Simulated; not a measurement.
# Co2Sb2S2, a composed functional: a self-consistent calculation at fixed positions

Program: an electronic-structure code (development build), plane waves with its own PAW datasets. The cell is strained, with displaced atoms. It was generated, and needn't be a real material.

## Input

Lengths are in Å, energies in eV and positions fractional. Keys for the starting density, mixing and convergence are left out.

```yaml
crystal:
  lattice:
    - [4.75038, -0.025186, 0.007723]
    - [-0.030246, 5.70441, 0.002626]
    - [0.005718, 0.001619, 3.485346]
  atoms:
    - { symbol: Co, position: [0.263214, 0.009737, 0.976447], spin: 3.0 }
    - { symbol: Co, position: [0.727593, 0.50929, 0.431441], spin: 3.0 }
    - { symbol: Sb, position: [0.04068, 0.369328, 0.983544], spin: 0.0 }
    - { symbol: Sb, position: [0.969174, 0.864968, 0.577994], spin: 0.0 }
    - { symbol: S, position: [0.424579, 0.618443, 0.015341], spin: 0.0 }
    - { symbol: S, position: [0.528727, 0.126885, 0.515412], spin: 0.0 }
kpoints:
  mp_grid: { grid: [2, 2, 3], shift: [0, 0, 0] }
magnetization:
  spin_polarized: true
scf:
  occupations: { method: fermi_dirac, width: 0.0695 }
hamiltonian:
  pseudopotentials: { kind: paw }
  xc: { exchange: pbesol, correlation: pbesol, exx: { coeff: 0.271 } }
basis:
  ecutwfc: 420
```

## Result

The hybrid ran on the mesh above. Its free energy and density were then corrected to a 4×3×5 mesh, by adding the change that a PBEsol run showed between the two meshes.

- Free energy: -24855.3307 eV per cell, -4142.5551 eV per atom (its zero depends on the PAW datasets)
- Valence electrons: 76
- k-points at the start of the run: 8
- Spin: collinear, with every site's spin moment under 0.01 μB

Electrons near each atom are the smooth valence density's integral over a sphere (radii in Å: Co 1.39, Sb 1.40, S 1.32). The spheres may overlap, only waves up to 11 Å⁻¹ are summed, and the values aren't ionic charges.

| Atom | Electrons |
|---|---|
| Co 1 | 17.74 |
| Co 2 | 17.38 |
| Sb 3 | 13.52 |
| Sb 4 | 13.47 |
| S 5 | 5.64 |
| S 6 | 5.54 |

Long-wave Fourier components of the smooth valence density, as its integral over the cell times exp(-iG·r), in electrons:

| h k l | d, Å | Re | Im |
|---|---|---|---|
| 0 1 0 | 5.704 | -0.41 | -0.01 |
| 1 0 0 | 4.750 | 11.6 | -1.98 |
| 1 -1 0 | 3.669 | 4.11 | -23.5 |
| 1 1 0 | 3.631 | -2.96 | -22.2 |
| 0 0 1 | 3.485 | 2.23 | 1.97 |
| 0 1 1 | 2.975 | 7.57 | -0.55 |
| 0 1 -1 | 2.973 | 10.8 | -19.7 |
| 0 2 0 | 2.852 | 23.1 | 9.13 |
| 1 0 1 | 2.814 | 7.89 | -22.9 |
| 1 0 -1 | 2.806 | -4.67 | -33.3 |
| 1 -1 1 | 2.530 | -10.2 | 13.6 |
| 1 -1 -1 | 2.525 | -7.73 | 11.0 |
| 1 1 1 | 2.518 | -15.2 | -12.3 |
| 1 1 -1 | 2.511 | -3.44 | -12.8 |

This state isn't known to be the ground state.
